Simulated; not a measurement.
# Si8Li4Ca4, a composed functional: a self-consistent calculation at fixed positions

Program: an electronic-structure code (development build), plane waves with its own PAW datasets. The cell is strained, with displaced atoms. It was generated, and needn't be a real material.

## Input

Lengths are in Å, energies in eV and positions fractional. Keys for the starting density, mixing and convergence are left out.

```yaml
crystal:
  lattice:
    - [7.908156, -0.043856, 0.00226]
    - [-0.020884, 3.730656, -0.009385]
    - [0.003027, -0.026401, 10.642927]
  atoms:
    - { symbol: Si, position: [0.225757, 0.240614, 0.432781] }
    - { symbol: Si, position: [0.271698, 0.747379, 0.931625] }
    - { symbol: Si, position: [0.728281, 0.242408, 0.063382] }
    - { symbol: Si, position: [0.770254, 0.739518, 0.562426] }
    - { symbol: Li, position: [0.994349, 0.259017, 0.616345] }
    - { symbol: Li, position: [0.512961, 0.744591, 0.110542] }
    - { symbol: Li, position: [0.492814, 0.240344, 0.884779] }
    - { symbol: Li, position: [0.007527, 0.757456, 0.388705] }
    - { symbol: Si, position: [0.662438, 0.243517, 0.669611] }
    - { symbol: Si, position: [0.835055, 0.725033, 0.170662] }
    - { symbol: Si, position: [0.164092, 0.262828, 0.828571] }
    - { symbol: Si, position: [0.333324, 0.748989, 0.326834] }
    - { symbol: Ca, position: [0.133592, 0.247459, 0.133444] }
    - { symbol: Ca, position: [0.366841, 0.744005, 0.643182] }
    - { symbol: Ca, position: [0.624969, 0.25542, 0.362626] }
    - { symbol: Ca, position: [0.859981, 0.748278, 0.864175] }
kpoints:
  mp_grid: { grid: [3, 5, 2], shift: [0.5, 0.0, 0.5] }
magnetization:
  spin_polarized: false
scf:
  occupations: { method: cold, width: 0.0286 }
  lower_state_search: "off"
hamiltonian:
  pseudopotentials: { kind: paw }
  xc:
    exchange: { pbe: { weight: 1.0, kappa: 1.282, mu: 0.2225 } }
    correlation: lda
basis:
  ecutwfc: 420
```

## Result

- Free energy: -13430.3262 eV per cell, -839.3954 eV per atom (its zero depends on the PAW datasets)
- Energy extrapolated to zero smearing: -13430.3260 eV per cell
- Valence electrons: 84
- k-points at the start of the run: 15
- Spin: not polarised

Electrons near each atom are the smooth valence density's integral over a sphere (radii in Å: Si 1.40, Li 1.40, Ca 1.40). The spheres may overlap, only waves up to 11 Å⁻¹ are summed, and the values aren't ionic charges.

| Atom | Electrons |
|---|---|
| Si 1 | 3.50 |
| Si 2 | 3.54 |
| Si 3 | 3.53 |
| Si 4 | 3.50 |
| Li 5 | 2.82 |
| Li 6 | 2.85 |
| Li 7 | 2.85 |
| Li 8 | 2.85 |
| Si 9 | 3.50 |
| Si 10 | 3.50 |
| Si 11 | 3.53 |
| Si 12 | 3.50 |
| Ca 13 | 8.47 |
| Ca 14 | 8.48 |
| Ca 15 | 8.48 |
| Ca 16 | 8.48 |

Long-wave Fourier components of the smooth valence density, as its integral over the cell times exp(-iG·r), in electrons:

| h k l | d, Å | Re | Im |
|---|---|---|---|
| 0 0 1 | 10.643 | 0.52 | 0.41 |
| 1 0 0 | 7.908 | -0.61 | -0.03 |
| 1 0 1 | 6.349 | 8.33 | 0.05 |
| 1 0 -1 | 6.346 | 8.38 | 0.29 |
| 0 0 2 | 5.321 | -2.03 | 0.24 |
| 1 0 2 | 4.416 | -6.69 | 0.07 |
| 1 0 -2 | 4.414 | 8.17 | 1.08 |
| 2 0 0 | 3.954 | -5.56 | -0.49 |
| 0 1 0 | 3.730 | -0.73 | -0.02 |
| 2 0 1 | 3.707 | -16.6 | -0.62 |
| 2 0 -1 | 3.706 | 14.9 | 0.88 |
| 0 0 3 | 3.548 | 0.71 | -0.99 |
| 0 1 -1 | 3.526 | 10.6 | 0.20 |
| 0 1 1 | 3.515 | -10.1 | 0.01 |

This state isn't known to be the ground state.
